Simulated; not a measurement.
# CuO6TeBa2, PBE: a self-consistent calculation at fixed positions

Program: an electronic-structure code (development build), plane waves with its own PAW datasets. The cell is strained, with displaced atoms. It was generated, and needn't be a real material.

## Input

Lengths are in Å, energies in eV and positions fractional. Keys for the starting density, mixing and convergence are left out.

```yaml
crystal:
  lattice:
    - [-0.050494, 5.795074, -0.034859]
    - [5.579354, -0.050494, -0.059114]
    - [2.810125, 2.899236, -4.33292]
  atoms:
    - { symbol: Cu, position: [0.990794, 0.948062, 0.040414] }
    - { symbol: O, position: [0.246055, 0.215752, 0.041335] }
    - { symbol: O, position: [0.30639, 0.74761, 0.989284] }
    - { symbol: O, position: [0.779524, 0.724823, 0.967467] }
    - { symbol: O, position: [0.75334, 0.259259, 0.99434] }
    - { symbol: Te, position: [0.502236, 0.510568, 0.016633] }
    - { symbol: O, position: [0.254684, 0.289488, 0.451456] }
    - { symbol: O, position: [0.713299, 0.723726, 0.5165] }
    - { symbol: Ba, position: [0.760088, 0.27619, 0.485299] }
    - { symbol: Ba, position: [0.300198, 0.75723, 0.468156] }
kpoints:
  mp_grid: { grid: [4, 4, 4], shift: [0.5, 0.5, 0.0] }
magnetization:
  spin_polarized: false
scf:
  occupations: { method: fermi_dirac }
  lower_state_search: "off"
hamiltonian:
  pseudopotentials: { kind: paw }
  xc: pbe
basis:
  ecutwfc: 420
```

## Result

- Free energy: -28909.4864 eV per cell, -2890.9486 eV per atom (its zero depends on the PAW datasets)
- Energy extrapolated to zero smearing: -28909.4104 eV per cell
- Valence electrons: 91
- k-points at the start of the run: 32
- Spin: not polarised

Electrons near each atom are the smooth valence density's integral over a sphere (radii in Å: Cu 1.40, O 0.95, Te 1.40, Ba 1.40). The spheres may overlap, only waves up to 11 Å⁻¹ are summed, and the values aren't ionic charges.

| Atom | Electrons |
|---|---|
| Cu 1 | 18.46 |
| O 2 | 5.61 |
| O 3 | 5.86 |
| O 4 | 5.83 |
| O 5 | 5.62 |
| Te 6 | 15.58 |
| O 7 | 5.76 |
| O 8 | 5.65 |
| Ba 9 | 7.42 |
| Ba 10 | 7.44 |

Long-wave Fourier components of the smooth valence density, as its integral over the cell times exp(-iG·r), in electrons:

| h k l | d, Å | Re | Im |
|---|---|---|---|
| 1 0 1 | 4.828 | 1.34 | -1.65 |
| 1 0 0 | 4.772 | 0.89 | 1.53 |
| 0 1 1 | 4.721 | 3.35 | 2.84 |
| 0 1 0 | 4.630 | 0.67 | 6.28 |
| 0 0 1 | 4.285 | 26.6 | -7.77 |
| 1 -1 0 | 4.055 | 26.5 | -2.36 |
| 1 1 1 | 3.983 | 26.5 | 0.79 |
| 1 -1 -1 | 2.955 | 20.4 | -0.77 |
| 1 1 2 | 2.953 | 21.3 | -8.07 |
| 1 -1 1 | 2.935 | 19.2 | -10.8 |
| 2 0 1 | 2.897 | 20.8 | 2.39 |
| 1 1 0 | 2.883 | 19.6 | -0.44 |
| 0 2 1 | 2.789 | 19.0 | 0.25 |
| 1 0 2 | 2.575 | 2.45 | -2.95 |

This state isn't known to be the ground state.
